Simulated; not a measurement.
# Na2TeC2, PBEsol: a self-consistent calculation at fixed positions

Program: an electronic-structure code (development build), plane waves with its own PAW datasets. The cell is strained, with displaced atoms. It was generated, and needn't be a real material.

## Input

Lengths are in Å, energies in eV and positions fractional. Keys for the starting density, mixing and convergence are left out.

```yaml
crystal:
  lattice:
    - [-2.967502, 2.996252, 2.946036]
    - [3.036263, -2.984068, 3.002599]
    - [2.894635, 2.9112, -2.933854]
  atoms:
    - { symbol: Na, position: [0.749411, 0.250305, 0.496183] }
    - { symbol: Na, position: [0.248828, 0.75539, 0.499583] }
    - { symbol: Te, position: [0.496269, 0.494645, 0.997658] }
    - { symbol: C, position: [0.896236, 0.896081, 0.998351] }
    - { symbol: C, position: [0.105557, 0.10596, 0.003624] }
kpoints:
  mp_grid: { grid: [4, 4, 4], shift: [0.5, 0.5, 0.0] }
magnetization:
  spin_polarized: false
scf:
  occupations: { method: fermi_dirac, width: 0.0764 }
  lower_state_search: "off"
hamiltonian:
  pseudopotentials: { kind: paw }
  xc: pbesol
basis:
  ecutwfc: 420
```

## Result

- Free energy: -10344.8394 eV per cell, -2068.9679 eV per atom (its zero depends on the PAW datasets)
- Energy extrapolated to zero smearing: -10344.8394 eV per cell
- Valence electrons: 42
- k-points at the start of the run: 32
- Spin: not polarised

Electrons near each atom are the smooth valence density's integral over a sphere (radii in Å: Na 1.40, Te 1.40, C 1.06). The spheres may overlap, only waves up to 11 Å⁻¹ are summed, and the values aren't ionic charges.

| Atom | Electrons |
|---|---|
| Na 1 | 8.18 |
| Na 2 | 8.18 |
| Te 3 | 14.13 |
| C 4 | 4.22 |
| C 5 | 4.24 |

Long-wave Fourier components of the smooth valence density, as its integral over the cell times exp(-iG·r), in electrons:

| h k l | d, Å | Re | Im |
|---|---|---|---|
| 0 1 0 | 4.248 | -6.83 | -0.43 |
| 1 -1 0 | 4.237 | 3.35 | -0.47 |
| 1 0 0 | 4.200 | -6.99 | -0.30 |
| 0 1 -1 | 4.181 | -7.02 | -0.22 |
| 1 0 -1 | 4.151 | -7.09 | -0.09 |
| 0 0 1 | 4.133 | 3.17 | -0.06 |
| 1 1 -1 | 2.974 | -2.38 | 0.74 |
| 1 -1 -1 | 2.964 | 26.9 | -0.06 |
| 1 -1 1 | 2.953 | 26.8 | 0.50 |
| 1 -2 0 | 2.458 | -5.17 | 0.33 |
| 0 2 -1 | 2.449 | 20.8 | -0.20 |
| 1 -2 1 | 2.441 | -4.42 | 0.24 |
| 1 1 0 | 2.436 | 20.7 | 0.28 |
| 2 -1 0 | 2.430 | -4.95 | -0.12 |

This state isn't known to be the ground state.
